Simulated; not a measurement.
# Hg10Li2, PBE: a self-consistent calculation at fixed positions

Program: an electronic-structure code (development build), plane waves with its own PAW datasets. The cell is a crystal's, with a point defect. It was generated, and needn't be a real material.

## Input

Lengths are in Å, energies in eV and positions fractional. Keys for the starting density, mixing and convergence are left out.

```yaml
crystal:
  lattice:
    - [6.303053, -0.052808, 0.013487]
    - [3.228391, -9.145651, 0.052698]
    - [2.00041, 0.01408, -6.064854]
  atoms:
    - { symbol: Hg, position: [0.718173, 0.405991, 0.071521] }
    - { symbol: Hg, position: [0.320381, 0.367635, 0.219913] }
    - { symbol: Hg, position: [0.700274, 0.609109, 0.174132] }
    - { symbol: Hg, position: [0.617336, 0.01861, 0.128644] }
    - { symbol: Li, position: [0.761831, 0.259655, 0.562841] }
    - { symbol: Li, position: [0.994831, 0.747532, 0.61503] }
    - { symbol: Hg, position: [0.974247, 0.998422, 0.903904] }
    - { symbol: Hg, position: [0.479987, 0.00208, 0.539073] }
    - { symbol: Hg, position: [0.344704, 0.18664, 0.988425] }
    - { symbol: Hg, position: [0.493028, 0.824434, 0.034663] }
    - { symbol: Hg, position: [0.196285, 0.396543, 0.566123] }
    - { symbol: Hg, position: [0.567027, 0.620219, 0.531495] }
kpoints:
  mp_grid: { grid: [3, 2, 3], shift: [0.5, 0.0, 0.0] }
magnetization:
  spin_polarized: false
scf:
  occupations: { method: fermi_dirac }
  lower_state_search: "off"
hamiltonian:
  pseudopotentials: { kind: paw }
  xc: pbe
basis:
  ecutwfc: 420
```

## Result

- Free energy: -138525.5949 eV per cell, -11543.7996 eV per atom (its zero depends on the PAW datasets)
- Energy extrapolated to zero smearing: -138525.5128 eV per cell
- Valence electrons: 206
- k-points at the start of the run: 10
- Spin: not polarised

Electrons near each atom are the smooth valence density's integral over a sphere (radii in Å: Hg 1.40, Li 1.40). The spheres may overlap, only waves up to 11 Å⁻¹ are summed, and the values aren't ionic charges.

| Atom | Electrons |
|---|---|
| Hg 1 | 19.23 |
| Hg 2 | 19.43 |
| Hg 3 | 19.86 |
| Hg 4 | 19.48 |
| Li 5 | 2.25 |
| Li 6 | 2.25 |
| Hg 7 | 18.86 |
| Hg 8 | 18.59 |
| Hg 9 | 19.02 |
| Hg 10 | 18.88 |
| Hg 11 | 19.06 |
| Hg 12 | 18.93 |

Long-wave Fourier components of the smooth valence density, as its integral over the cell times exp(-iG·r), in electrons:

| h k l | d, Å | Re | Im |
|---|---|---|---|
| 0 1 0 | 9.118 | 0.32 | -13.8 |
| 0 0 1 | 6.069 | 34.2 | -28.3 |
| 1 1 0 | 5.723 | -41.9 | -15.1 |
| 1 0 0 | 5.658 | -63.5 | 8.03 |
| 0 1 -1 | 5.076 | 29.2 | -30.4 |
| 0 1 1 | 5.029 | 23.7 | 11.8 |
| 1 1 1 | 4.954 | 8.89 | 8.17 |
| 1 0 1 | 4.934 | 15.3 | 52.8 |
| 0 2 0 | 4.559 | 35.8 | 12.4 |
| 1 2 0 | 4.308 | 29.4 | 36.2 |
| 1 -1 0 | 4.226 | 27.6 | 9.40 |
| 1 2 1 | 3.939 | 9.92 | 2.84 |
| 1 -1 1 | 3.908 | 1.14 | -24.6 |
| 0 2 -1 | 3.663 | -11.4 | 9.99 |

This state isn't known to be the ground state.
